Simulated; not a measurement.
# Ti4Dy4, a composed functional: a self-consistent calculation at fixed positions

Program: an electronic-structure code (development build), plane waves with its own PAW datasets. The cell is a known structure type with other elements put in, at an estimated volume. It was generated, and needn't be a real material.

## Input

Lengths are in Å, energies in eV and positions fractional. Keys for the starting density, mixing and convergence are left out.

```yaml
crystal:
  lattice:
    - [7.32049017, 0.0, 0.0]
    - [0.0, 4.34231043, 0.0]
    - [0.0, 0.0, 5.66478892]
  atoms:
    - { symbol: Ti, position: [0.037, 0.25, 0.615] }
    - { symbol: Ti, position: [0.463, 0.75, 0.115] }
    - { symbol: Ti, position: [0.537, 0.25, 0.885] }
    - { symbol: Ti, position: [0.963, 0.75, 0.385] }
    - { symbol: Dy, position: [0.181, 0.25, 0.128] }
    - { symbol: Dy, position: [0.319, 0.75, 0.628] }
    - { symbol: Dy, position: [0.681, 0.25, 0.372] }
    - { symbol: Dy, position: [0.819, 0.75, 0.872] }
kpoints:
  mp_grid: { grid: [3, 4, 3], shift: [0.0, 0.0, 0.0] }
magnetization:
  spin_polarized: false
scf:
  occupations: { method: fermi_dirac, width: 0.0221 }
  lower_state_search: "off"
hamiltonian:
  pseudopotentials: { kind: paw }
  xc: { exchange: { rpw86: 0.44, slater: 0.56 }, correlation: pbe }
basis:
  ecutwfc: 420
```

## Result

- Free energy: -51740.0484 eV per cell, -6467.5061 eV per atom (its zero depends on the PAW datasets)
- Energy extrapolated to zero smearing: -51739.9077 eV per cell
- Valence electrons: 128
- k-points at the start of the run: 12
- Spin: not polarised

Electrons near each atom are the smooth valence density's integral over a sphere (radii in Å: Ti 1.40, Dy 1.40). The spheres may overlap, only waves up to 11 Å⁻¹ are summed, and the values aren't ionic charges.

| Atom | Electrons |
|---|---|
| Ti 1 | 11.03 |
| Ti 2 | 11.03 |
| Ti 3 | 11.03 |
| Ti 4 | 11.03 |
| Dy 5 | 18.04 |
| Dy 6 | 18.04 |
| Dy 7 | 18.04 |
| Dy 8 | 18.04 |

Long-wave Fourier components of the smooth valence density, as its integral over the cell times exp(-iG·r), in electrons:

| h k l | d, Å | Re | Im |
|---|---|---|---|
| 1 0 1 | 4.480 | -9.07 | 0.00 |
| 1 0 -1 | 4.480 | -9.07 | 0.00 |
| 2 0 0 | 3.660 | -7.16 | 0.00 |
| 0 1 1 | 3.446 | -18.7 | 0.00 |
| 0 1 -1 | 3.446 | 18.7 | 0.00 |
| 1 1 1 | 3.118 | -27.5 | 0.00 |
| 1 1 -1 | 3.118 | -27.5 | 0.00 |
| 1 -1 1 | 3.118 | 27.5 | 0.00 |
| 1 -1 -1 | 3.118 | 27.5 | 0.00 |
| 2 0 1 | 3.074 | -19.6 | 0.00 |
| 2 0 -1 | 3.074 | 19.6 | 0.00 |
| 0 0 2 | 2.832 | 1.86 | 0.00 |
| 2 1 0 | 2.799 | -48.6 | 0.00 |
| 2 -1 0 | 2.799 | 48.6 | 0.00 |

This state isn't known to be the ground state.
